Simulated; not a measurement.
# Au3EuB, r2SCAN: a self-consistent calculation at fixed positions

Program: an electronic-structure code (development build), plane waves with its own PAW datasets. The cell is a known structure type with other elements put in, then strained and with its atoms displaced. It was generated, and needn't be a real material.

## Input

Lengths are in Å, energies in eV and positions fractional. Keys for the starting density, mixing and convergence are left out.

```yaml
crystal:
  lattice:
    - [4.495173, 0.010426, -0.021148]
    - [0.010426, 4.325988, -0.111774]
    - [-0.021148, -0.111774, 4.535433]
  atoms:
    - { symbol: Au, position: [0.922878, 0.495011, 0.561195] }
    - { symbol: Au, position: [0.542259, 0.053226, 0.507295] }
    - { symbol: Au, position: [0.510046, 0.520408, 0.949878] }
    - { symbol: Eu, position: [0.002966, 0.982439, 0.94356], spin: -3.0 }
    - { symbol: B, position: [0.483229, 0.472592, 0.421016] }
kpoints:
  mp_grid: { grid: [4, 4, 4], shift: [0.5, 0.0, 0.0] }
magnetization:
  spin_polarized: true
scf:
  occupations: { method: fermi_dirac }
  lower_state_search: "off"
hamiltonian:
  pseudopotentials: { kind: paw }
  xc: r2scan
basis:
  ecutwfc: 500
```

## Result

- Free energy: -48426.6993 eV per cell, -9685.3399 eV per atom (its zero depends on the PAW datasets)
- Valence electrons: 77
- Spin: collinear
- Total spin moment of the cell: about -6.9 μB

Electrons near each atom are the smooth valence density's integral over a sphere (radii in Å: Au 1.40, Eu 1.40, B 1.15). The spheres may overlap, only waves up to 11 Å⁻¹ are summed, and the values aren't ionic charges. The spin moments are the program's own, from other spheres that don't overlap.

| Atom | Electrons | Spin moment, μB |
|---|---|---|
| Au 1 | 18.26 | 0.01 |
| Au 2 | 18.28 | 0.01 |
| Au 3 | 18.14 | 0.01 |
| Eu 4 | 14.94 | -6.66 |
| B 5 | 3.26 | 0.02 |

Long-wave Fourier components of the smooth valence density, as its integral over the cell times exp(-iG·r), in electrons:

| h k l | d, Å | Re | Im |
|---|---|---|---|
| 0 0 1 | 4.531 | -4.64 | 14.5 |
| 1 0 0 | 4.495 | -5.66 | 11.5 |
| 0 1 0 | 4.322 | -5.21 | -2.40 |
| 0 1 -1 | 3.209 | -0.39 | 10.9 |
| 1 0 -1 | 3.206 | 3.50 | -12.0 |
| 1 0 1 | 3.176 | -1.67 | -3.73 |
| 1 1 0 | 3.122 | 2.75 | -0.06 |
| 1 -1 0 | 3.109 | 0.50 | -6.71 |
| 0 1 1 | 3.051 | -1.74 | 3.48 |
| 1 1 -1 | 2.624 | 31.3 | -4.35 |
| 1 -1 1 | 2.600 | 37.0 | 6.17 |
| 1 -1 -1 | 2.528 | 32.3 | 2.82 |
| 1 1 1 | 2.521 | 33.9 | -0.65 |
| 0 0 2 | 2.265 | 27.3 | 3.55 |

This state isn't known to be the ground state.
